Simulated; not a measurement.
# SrB6, HSE06: a self-consistent calculation at fixed positions

Program: an electronic-structure code (development build), plane waves with its own PAW datasets. The cell is a known structure type with other elements put in, at an estimated volume. It was generated, and needn't be a real material.

## Input

Lengths are in Å, energies in eV and positions fractional. Keys for the starting density, mixing and convergence are left out.

```yaml
crystal:
  lattice:
    - [4.126495, 0.0, 0.0]
    - [0.0, 4.126495, 0.0]
    - [0.0, 0.0, 4.126495]
  atoms:
    - { symbol: Sr, position: [0.0, 0.0, 0.0] }
    - { symbol: B, position: [0.207, 0.5, 0.5] }
    - { symbol: B, position: [0.5, 0.207, 0.5] }
    - { symbol: B, position: [0.793, 0.5, 0.5] }
    - { symbol: B, position: [0.5, 0.793, 0.5] }
    - { symbol: B, position: [0.5, 0.5, 0.207] }
    - { symbol: B, position: [0.5, 0.5, 0.793] }
kpoints:
  mp_grid: { grid: [3, 3, 3], shift: [0, 0, 0] }
magnetization:
  spin_polarized: false
scf:
  occupations: { method: fermi_dirac }
hamiltonian:
  pseudopotentials: { kind: paw }
  xc: hse06
basis:
  ecutwfc: 420
```

## Result

The hybrid ran on the mesh above. Its free energy and density were then corrected to a 4×4×4 mesh, by adding the change that a PBE run showed between the two meshes.

- Free energy: -4486.1970 eV per cell, -640.8853 eV per atom (its zero depends on the PAW datasets)
- Valence electrons: 28
- k-points at the start of the run: 4
- Spin: not polarised

Electrons near each atom are the smooth valence density's integral over a sphere (radii in Å: Sr 1.40, B 1.15). The spheres may overlap, only waves up to 11 Å⁻¹ are summed, and the values aren't ionic charges.

| Atom | Electrons |
|---|---|
| Sr 1 | 8.05 |
| B 2 | 3.71 |
| B 3 | 3.71 |
| B 4 | 3.71 |
| B 5 | 3.71 |
| B 6 | 3.71 |
| B 7 | 3.71 |

Long-wave Fourier components of the smooth valence density, as its integral over the cell times exp(-iG·r), in electrons:

| h k l | d, Å | Re | Im |
|---|---|---|---|
| 0 0 1 | 4.127 | -0.83 | 0.00 |
| 0 1 0 | 4.127 | -0.83 | 0.00 |
| 1 0 0 | 4.127 | -0.83 | 0.00 |
| 0 1 1 | 2.918 | 5.74 | 0.00 |
| 0 1 -1 | 2.918 | 5.74 | 0.00 |
| 1 0 1 | 2.918 | 5.74 | 0.00 |
| 1 0 -1 | 2.918 | 5.74 | 0.00 |
| 1 1 0 | 2.918 | 5.74 | 0.00 |
| 1 -1 0 | 2.918 | 5.74 | 0.00 |
| 1 1 1 | 2.382 | 4.90 | 0.00 |
| 1 1 -1 | 2.382 | 4.90 | 0.00 |
| 1 -1 1 | 2.382 | 4.90 | 0.00 |
| 1 -1 -1 | 2.382 | 4.90 | 0.00 |
| 0 0 2 | 2.063 | 3.81 | 0.00 |

This state isn't known to be the ground state.
